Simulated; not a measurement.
# TeN6Li4, a composed functional: a self-consistent calculation at fixed positions

Program: an electronic-structure code (development build), plane waves with its own PAW datasets. The system is an isolated atom, molecule or cluster in a periodic box.

## Input

Lengths are in Å, energies in eV and positions fractional. Keys for the starting density, mixing and convergence are left out.

```yaml
crystal:
  lattice:
    - [16.691654, 0.0, 0.0]
    - [0.0, 16.691654, 0.0]
    - [0.0, 0.0, 16.691654]
  atoms:
    - { symbol: Te, position: [0.5, 0.5, 0.32951614] }
    - { symbol: "N", position: [0.537030547, 0.418156289, 0.397071622] }
    - { symbol: Li, position: [0.355349427, 0.416486009, 0.446879782] }
    - { symbol: "N", position: [0.410605946, 0.508852483, 0.397071622] }
    - { symbol: "N", position: [0.444164879, 0.40896975, 0.549254767] }
    - { symbol: Li, position: [0.644650573, 0.416486009, 0.446879782] }
    - { symbol: "N", position: [0.552363508, 0.572991228, 0.397071622] }
    - { symbol: "N", position: [0.606752123, 0.497160524, 0.549254767] }
    - { symbol: Li, position: [0.5, 0.667027982, 0.446879782] }
    - { symbol: Li, position: [0.5, 0.5, 0.5] }
    - { symbol: "N", position: [0.449082998, 0.593869726, 0.549254767] }
kpoints:
  mp_grid: { grid: [1, 1, 1], shift: [0.0, 0.0, 0.0] }
magnetization:
  spin_polarized: false
scf:
  occupations: { method: gaussian, width: 0.1397 }
  lower_state_search: "off"
hamiltonian:
  pseudopotentials: { kind: paw }
  xc: { exchange: r2scan, correlation: pbesol }
basis:
  ecutwfc: 500
```

## Result

- Free energy: -10116.2330 eV per cell, -919.6575 eV per atom (its zero depends on the PAW datasets)
- Energy extrapolated to zero smearing: -10116.0631 eV per cell
- Valence electrons: 58
- k-points at the start of the run: 1
- Spin: not polarised

Electrons near each atom are the smooth valence density's integral over a sphere (radii in Å: Te 1.40, N 1.02, Li 1.40). The spheres may overlap, only waves up to 11 Å⁻¹ are summed, and the values aren't ionic charges.

| Atom | Electrons |
|---|---|
| Te 1 | 14.99 |
| N 2 | 4.76 |
| Li 3 | 2.64 |
| N 4 | 4.76 |
| N 5 | 4.21 |
| Li 6 | 2.64 |
| N 7 | 4.76 |
| N 8 | 4.21 |
| Li 9 | 2.64 |
| Li 10 | 3.76 |
| N 11 | 4.21 |

Long-wave Fourier components of the smooth valence density, as its integral over the cell times exp(-iG·r), in electrons:

| h k l | d, Å | Re | Im |
|---|---|---|---|
| 0 0 1 | 16.692 | -44.6 | -20.6 |
| 0 1 0 | 16.692 | -52.2 | -0.28 |
| 1 0 0 | 16.692 | -52.2 | -0.08 |
| 0 1 1 | 11.803 | 39.5 | 19.7 |
| 0 1 -1 | 11.803 | 39.7 | -19.2 |
| 1 0 1 | 11.803 | 39.7 | 19.6 |
| 1 0 -1 | 11.803 | 39.5 | -19.4 |
| 1 1 0 | 11.803 | 47.0 | -0.65 |
| 1 -1 0 | 11.803 | 47.0 | 0.36 |
| 1 1 1 | 9.637 | -34.9 | -17.7 |
| 1 1 -1 | 9.637 | -35.2 | 19.1 |
| 1 -1 1 | 9.637 | -34.7 | -18.7 |
| 1 -1 -1 | 9.637 | -35.4 | 18.1 |
| 0 0 2 | 8.346 | 16.6 | 22.4 |

This state isn't known to be the ground state.
